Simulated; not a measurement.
# Ga2CdS4, r2SCAN: a self-consistent calculation at fixed positions

Program: an electronic-structure code (development build), plane waves with its own PAW datasets. The cell is disordered. It was generated, and needn't be a real material.

## Input

Lengths are in Å, energies in eV and positions fractional. Keys for the starting density, mixing and convergence are left out.

```yaml
crystal:
  lattice:
    - [5.840964, -1.48309, 0.90777]
    - [-0.863246, 6.028062, 0.386175]
    - [0.758344, 0.865377, 5.230049]
  atoms:
    - { symbol: Ga, position: [0.351938, 0.380421, 0.932318] }
    - { symbol: Ga, position: [0.876906, 0.432801, 0.762218] }
    - { symbol: Cd, position: [0.790803, 0.042015, 0.31048] }
    - { symbol: S, position: [0.526322, 0.915746, 0.909182] }
    - { symbol: S, position: [0.294461, 0.063154, 0.569241] }
    - { symbol: S, position: [0.360342, 0.548829, 0.392402] }
    - { symbol: S, position: [0.007649, 0.694675, 0.137813] }
kpoints:
  mp_grid: { grid: [4, 4, 4], shift: [0.0, 0.5, 0.0] }
magnetization:
  spin_polarized: false
scf:
  occupations: { method: fermi_dirac }
  lower_state_search: "off"
hamiltonian:
  pseudopotentials: { kind: paw }
  xc: r2scan
basis:
  ecutwfc: 500
```

## Result

- Free energy: -19468.5596 eV per cell, -2781.2228 eV per atom (its zero depends on the PAW datasets)
- Energy extrapolated to zero smearing: -19468.4714 eV per cell
- Valence electrons: 70
- k-points at the start of the run: 32
- Spin: not polarised

Electrons near each atom are the smooth valence density's integral over a sphere (radii in Å: Ga 1.40, Cd 1.40, S 1.32). The spheres may overlap, only waves up to 11 Å⁻¹ are summed, and the values aren't ionic charges.

| Atom | Electrons |
|---|---|
| Ga 1 | 11.54 |
| Ga 2 | 11.53 |
| Cd 3 | 18.45 |
| S 4 | 4.99 |
| S 5 | 4.94 |
| S 6 | 4.99 |
| S 7 | 4.95 |

Long-wave Fourier components of the smooth valence density, as the integral over the cell of the density times exp(-iG·r), in electrons:

| h k l | d, Å | Re | Im |
|---|---|---|---|
| 0 1 0 | 5.376 | 0.47 | -10.5 |
| 1 0 0 | 5.319 | 1.58 | 8.11 |
| 1 -1 0 | 5.039 | -2.52 | 13.5 |
| 0 0 1 | 4.920 | 3.74 | -2.08 |
| 1 0 1 | 4.464 | 5.55 | -9.59 |
| 0 1 1 | 4.402 | -5.30 | -21.1 |
| 1 -1 1 | 3.569 | 20.1 | -9.80 |
| 1 -1 -1 | 3.474 | -12.0 | 2.17 |
| 1 1 1 | 3.314 | 14.1 | -8.47 |
| 0 1 -1 | 3.159 | -15.8 | 17.3 |
| 1 1 0 | 3.154 | -0.35 | 13.6 |
| 1 0 -1 | 3.114 | -12.6 | -5.08 |
| 1 -2 0 | 2.980 | -3.81 | 16.3 |
| 2 -1 0 | 2.951 | -21.3 | -18.6 |

This state isn't known to be the ground state.
